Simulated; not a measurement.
# Ni2SnV, PBE0: a self-consistent calculation at fixed positions

Program: an electronic-structure code (development build), plane waves with its own PAW datasets. The cell is strained, with displaced atoms. It was generated, and needn't be a real material.

## Input

Lengths are in Å, energies in eV and positions fractional. Keys for the starting density, mixing and convergence are left out.

```yaml
crystal:
  lattice:
    - [-0.024799, 3.151838, 3.095782]
    - [3.108689, 0.010482, 3.060501]
    - [3.094403, 3.102271, 0.024768]
  atoms:
    - { symbol: Ni, position: [0.235814, 0.256381, 0.260511] }
    - { symbol: Ni, position: [0.750067, 0.756403, 0.732566] }
    - { symbol: Sn, position: [0.008944, 0.997427, 0.006979] }
    - { symbol: V, position: [0.512021, 0.502988, 0.493676] }
kpoints:
  mp_grid: { grid: [3, 3, 3], shift: [0, 0, 0] }
magnetization:
  spin_polarized: false
scf:
  occupations: { method: cold, width: 0.0699 }
hamiltonian:
  pseudopotentials: { kind: paw }
  xc: pbe0
basis:
  ecutwfc: 420
```

## Result

The hybrid ran on the mesh above. Its free energy and density were then corrected to a 5×5×5 mesh, by adding the change that a PBE run showed between the two meshes.

- Free energy: -20614.5835 eV per cell, -5153.6459 eV per atom (its zero depends on the PAW datasets)
- Valence electrons: 63
- k-points at the start of the run: 14
- Spin: not polarised

Electrons near each atom are the smooth valence density's integral over a sphere (radii in Å: Ni 1.38, Sn 1.40, V 1.40). The spheres may overlap, only waves up to 11 Å⁻¹ are summed, and the values aren't ionic charges.

| Atom | Electrons |
|---|---|
| Ni 1 | 17.77 |
| Ni 2 | 17.78 |
| Sn 3 | 12.37 |
| V 4 | 11.87 |

Long-wave Fourier components of the smooth valence density, as the integral over the cell of the density times exp(-iG·r), in electrons:

| h k l | d, Å | Re | Im |
|---|---|---|---|
| 1 0 0 | 3.622 | 1.44 | 0.24 |
| 1 1 1 | 3.584 | 1.33 | -0.24 |
| 0 1 0 | 3.567 | 0.09 | 0.33 |
| 0 0 1 | 3.546 | -2.50 | -0.83 |
| 1 0 1 | 3.121 | -11.0 | -3.01 |
| 0 1 1 | 3.114 | -10.9 | 0.46 |
| 1 1 0 | 3.065 | -11.1 | -1.25 |
| 1 -1 0 | 2.218 | 34.9 | 1.14 |
| 2 1 1 | 2.208 | 34.8 | -0.03 |
| 1 1 2 | 2.191 | 34.4 | 0.24 |
| 1 0 -1 | 2.188 | 34.4 | -0.28 |
| 1 2 1 | 2.181 | 34.5 | -1.17 |
| 0 1 -1 | 2.166 | 34.1 | -1.40 |
| 2 0 1 | 1.896 | -0.46 | -0.17 |

This state isn't known to be the ground state. Spin polarisation was switched off, and a magnetic state may lie much lower.
